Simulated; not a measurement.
# Ge6KZr6, revPBE: a self-consistent calculation at fixed positions

Program: an electronic-structure code (development build), plane waves with its own PAW datasets. The cell is a known structure type with other elements put in, at an estimated volume. It was generated, and needn't be a real material.

## Input

Lengths are in Å, energies in eV and positions fractional. Keys for the starting density, mixing and convergence are left out.

```yaml
crystal:
  lattice:
    - [2.740192, 4.746147, 0.0]
    - [-2.740192, 4.746147, 0.0]
    - [0.0, 0.0, 8.455017]
  atoms:
    - { symbol: Ge, position: [0.3333, 0.3334, 0.0] }
    - { symbol: Ge, position: [0.6666, 0.6667, 0.0] }
    - { symbol: Ge, position: [0.0, 0.0, 0.3418] }
    - { symbol: Ge, position: [0.0, 0.0, 0.6582] }
    - { symbol: K, position: [0.0, 0.0, 0.0] }
    - { symbol: Zr, position: [0.5, 0.5, 0.2491] }
    - { symbol: Zr, position: [0.5, 0.0, 0.2491] }
    - { symbol: Zr, position: [0.0, 0.5, 0.2491] }
    - { symbol: Zr, position: [0.0, 0.5, 0.7509] }
    - { symbol: Zr, position: [0.5, 0.0, 0.7509] }
    - { symbol: Zr, position: [0.5, 0.5, 0.7509] }
    - { symbol: Ge, position: [0.3333, 0.3334, 0.5] }
    - { symbol: Ge, position: [0.6666, 0.6667, 0.5] }
kpoints:
  mp_grid: { grid: [4, 4, 2], shift: [0.0, 0.0, 0.0] }
magnetization:
  spin_polarized: false
scf:
  occupations: { method: methfessel_paxton, width: 0.2271 }
  lower_state_search: "off"
hamiltonian:
  pseudopotentials: { kind: paw }
  xc: revpbe
basis:
  ecutwfc: 420
```

## Result

- Free energy: -52463.1619 eV per cell, -4035.6278 eV per atom (its zero depends on the PAW datasets)
- Energy extrapolated to zero smearing: -52463.1616 eV per cell
- Valence electrons: 165
- k-points at the start of the run: 14
- Spin: not polarised

Electrons near each atom are the smooth valence density's integral over a sphere (radii in Å: Ge 1.40, K 1.40, Zr 1.40). The spheres may overlap, only waves up to 11 Å⁻¹ are summed, and the values aren't ionic charges.

| Atom | Electrons |
|---|---|
| Ge 1 | 13.59 |
| Ge 2 | 13.59 |
| Ge 3 | 13.15 |
| Ge 4 | 13.15 |
| K 5 | 8.17 |
| Zr 6 | 10.68 |
| Zr 7 | 10.68 |
| Zr 8 | 10.68 |
| Zr 9 | 10.68 |
| Zr 10 | 10.68 |
| Zr 11 | 10.68 |
| Ge 12 | 13.39 |
| Ge 13 | 13.39 |

Long-wave Fourier components of the smooth valence density, as its integral over the cell times exp(-iG·r), in electrons:

| h k l | d, Å | Re | Im |
|---|---|---|---|
| 0 0 1 | 8.455 | -5.86 | 0.00 |
| 0 1 0 | 4.746 | -10.9 | 0.01 |
| 1 0 0 | 4.746 | -10.9 | -0.01 |
| 1 1 0 | 4.746 | -10.9 | 0.00 |
| 0 0 2 | 4.228 | -6.62 | 0.00 |
| 0 1 1 | 4.139 | -6.04 | 0.00 |
| 0 1 -1 | 4.139 | -6.04 | 0.00 |
| 1 0 1 | 4.139 | -6.04 | 0.00 |
| 1 0 -1 | 4.139 | -6.04 | 0.00 |
| 1 1 1 | 4.139 | -6.04 | 0.00 |
| 1 1 -1 | 4.139 | -6.04 | 0.00 |
| 0 1 2 | 3.157 | -10.0 | 0.01 |
| 0 1 -2 | 3.157 | -10.0 | 0.01 |
| 1 0 2 | 3.157 | -10.0 | -0.01 |

This state isn't known to be the ground state.
